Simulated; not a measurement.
# As2O6Ba6B2, PBE: a self-consistent calculation at fixed positions

Program: an electronic-structure code (development build), plane waves with its own PAW datasets. The cell is strained, with displaced atoms. It was generated, and needn't be a real material.

## Input

Lengths are in Å, energies in eV and positions fractional. Keys for the starting density, mixing and convergence are left out.

```yaml
crystal:
  lattice:
    - [5.333069, -0.061409, -0.062078]
    - [-2.719717, 4.768715, 0.072432]
    - [-0.152792, 0.117642, 13.407836]
  atoms:
    - { symbol: As, position: [0.99189, 0.996755, 0.999468] }
    - { symbol: As, position: [0.002285, 0.999108, 0.499644] }
    - { symbol: O, position: [0.516437, 0.045357, 0.247987] }
    - { symbol: O, position: [0.471665, 0.522164, 0.750071] }
    - { symbol: O, position: [0.955641, 0.474132, 0.249243] }
    - { symbol: O, position: [0.474786, 0.952704, 0.74964] }
    - { symbol: O, position: [0.519282, 0.471079, 0.249977] }
    - { symbol: O, position: [0.03939, 0.515907, 0.748414] }
    - { symbol: Ba, position: [0.33195, 0.668894, 0.100178] }
    - { symbol: Ba, position: [0.667635, 0.333556, 0.599191] }
    - { symbol: Ba, position: [0.334002, 0.666099, 0.402577] }
    - { symbol: Ba, position: [0.666062, 0.33596, 0.901322] }
    - { symbol: B, position: [0.333159, 0.664964, 0.752369] }
    - { symbol: B, position: [0.666673, 0.331888, 0.249592] }
    - { symbol: Ba, position: [0.00278, 0.002583, 0.24862] }
    - { symbol: Ba, position: [0.00066, 0.99728, 0.749059] }
kpoints:
  mp_grid: { grid: [4, 4, 2], shift: [0.5, 0.0, 0.0] }
magnetization:
  spin_polarized: false
scf:
  occupations: { method: fermi_dirac }
  lower_state_search: "off"
hamiltonian:
  pseudopotentials: { kind: paw }
  xc: pbe
basis:
  ecutwfc: 420
```

## Result

- Free energy: -49146.9728 eV per cell, -3071.6858 eV per atom (its zero depends on the PAW datasets)
- Energy extrapolated to zero smearing: -49146.9725 eV per cell
- Valence electrons: 132
- k-points at the start of the run: 16
- Spin: not polarised

Electrons near each atom are the smooth valence density's integral over a sphere (radii in Å: As 1.40, O 0.95, Ba 1.40, B 1.15). The spheres may overlap, only waves up to 11 Å⁻¹ are summed, and the values aren't ionic charges.

| Atom | Electrons |
|---|---|
| As 1 | 14.09 |
| As 2 | 14.09 |
| O 3 | 5.90 |
| O 4 | 5.93 |
| O 5 | 5.92 |
| O 6 | 5.89 |
| O 7 | 5.91 |
| O 8 | 5.90 |
| Ba 9 | 7.40 |
| Ba 10 | 7.39 |
| Ba 11 | 7.39 |
| Ba 12 | 7.39 |
| B 13 | 5.80 |
| B 14 | 5.83 |
| Ba 15 | 7.46 |
| Ba 16 | 7.46 |

Long-wave Fourier components of the smooth valence density, as the integral over the cell of the density times exp(-iG·r), in electrons:

| h k l | d, Å | Re | Im |
|---|---|---|---|
| 0 0 1 | 13.404 | 0.04 | 0.03 |
| 0 0 2 | 6.702 | -17.3 | -0.46 |
| 0 1 0 | 4.737 | 12.7 | -0.10 |
| 1 -1 0 | 4.691 | 12.6 | -0.06 |
| 1 0 0 | 4.602 | 12.6 | -0.10 |
| 0 1 1 | 4.490 | 2.27 | -0.01 |
| 0 0 3 | 4.468 | -0.48 | 0.04 |
| 1 -1 -1 | 4.468 | -2.28 | 0.36 |
| 0 1 -1 | 4.442 | -1.99 | 0.40 |
| 1 -1 1 | 4.389 | 2.12 | 0.52 |
| 1 0 -1 | 4.368 | 2.64 | 0.69 |
| 1 0 1 | 4.338 | -2.74 | 0.97 |
| 0 1 2 | 3.900 | 22.5 | 0.70 |
| 1 -1 -2 | 3.896 | 22.6 | -0.34 |

This state isn't known to be the ground state.
